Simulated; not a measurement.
# F4Cs2Ag, a composed functional: a self-consistent calculation at fixed positions

Program: an electronic-structure code (development build), plane waves with its own PAW datasets. The cell is a known structure type with other elements put in, at an estimated volume, with no exact symmetry. It was generated, and needn't be a real material.

## Input

Lengths are in Å, energies in eV and positions fractional. Keys for the starting density, mixing and convergence are left out.

```yaml
crystal:
  lattice:
    - [0.00723397, 4.47973962, -0.00136851]
    - [4.47686645, 0.00723397, 0.00501252]
    - [2.23428666, 2.24560713, -6.93860671]
  atoms:
    - { symbol: F, position: [0.168428, 0.16422, 0.673205] }
    - { symbol: F, position: [0.863435, 0.850296, 0.287338] }
    - { symbol: Cs, position: [0.359361, 0.339806, 0.276604] }
    - { symbol: Cs, position: [0.586611, 0.632555, 0.742476] }
    - { symbol: F, position: [0.552066, 0.01674, 0.995964] }
    - { symbol: F, position: [0.999876, 0.506412, 0.992475] }
    - { symbol: Ag, position: [0.972068, 0.035831, 0.027511] }
kpoints:
  mp_grid: { grid: [4, 4, 3], shift: [0.5, 0.0, 0.0] }
magnetization:
  spin_polarized: false
scf:
  occupations: { method: fermi_dirac }
  lower_state_search: "off"
hamiltonian:
  pseudopotentials: { kind: paw }
  xc: { exchange: r2scan, correlation: pbesol }
basis:
  ecutwfc: 500
```

## Result

- Free energy: -22252.4521 eV per cell, -3178.9217 eV per atom (its zero depends on the PAW datasets)
- Energy extrapolated to zero smearing: -22252.3966 eV per cell
- Valence electrons: 65
- k-points at the start of the run: 24
- Spin: not polarised

Electrons near each atom are the smooth valence density's integral over a sphere (radii in Å: F 0.96, Cs 1.40, Ag 1.40). The spheres may overlap, only waves up to 11 Å⁻¹ are summed, and the values aren't ionic charges.

| Atom | Electrons |
|---|---|
| F 1 | 6.69 |
| F 2 | 6.81 |
| Cs 3 | 6.72 |
| Cs 4 | 6.72 |
| F 5 | 6.76 |
| F 6 | 6.76 |
| Ag 7 | 18.46 |

Long-wave Fourier components of the smooth valence density, as its integral over the cell times exp(-iG·r), in electrons:

| h k l | d, Å | Re | Im |
|---|---|---|---|
| 0 0 1 | 6.940 | 24.4 | -2.86 |
| 1 0 1 | 4.264 | 16.9 | 1.80 |
| 0 1 0 | 4.263 | 15.6 | -4.67 |
| 1 0 0 | 4.262 | 15.0 | 2.60 |
| 0 1 1 | 4.258 | 14.0 | -5.95 |
| 0 0 2 | 3.470 | 8.49 | -5.21 |
| 0 1 -1 | 3.221 | 7.84 | 1.81 |
| 1 0 2 | 3.219 | 8.09 | -1.48 |
| 1 0 -1 | 3.217 | 6.72 | 9.79 |
| 0 1 2 | 3.214 | 5.34 | -10.1 |
| 1 1 1 | 3.172 | 19.7 | 0.37 |
| 1 -1 0 | 3.162 | 18.6 | 5.96 |
| 1 1 0 | 2.886 | -2.47 | 2.33 |
| 1 1 2 | 2.884 | -3.71 | -3.45 |

This state isn't known to be the ground state.
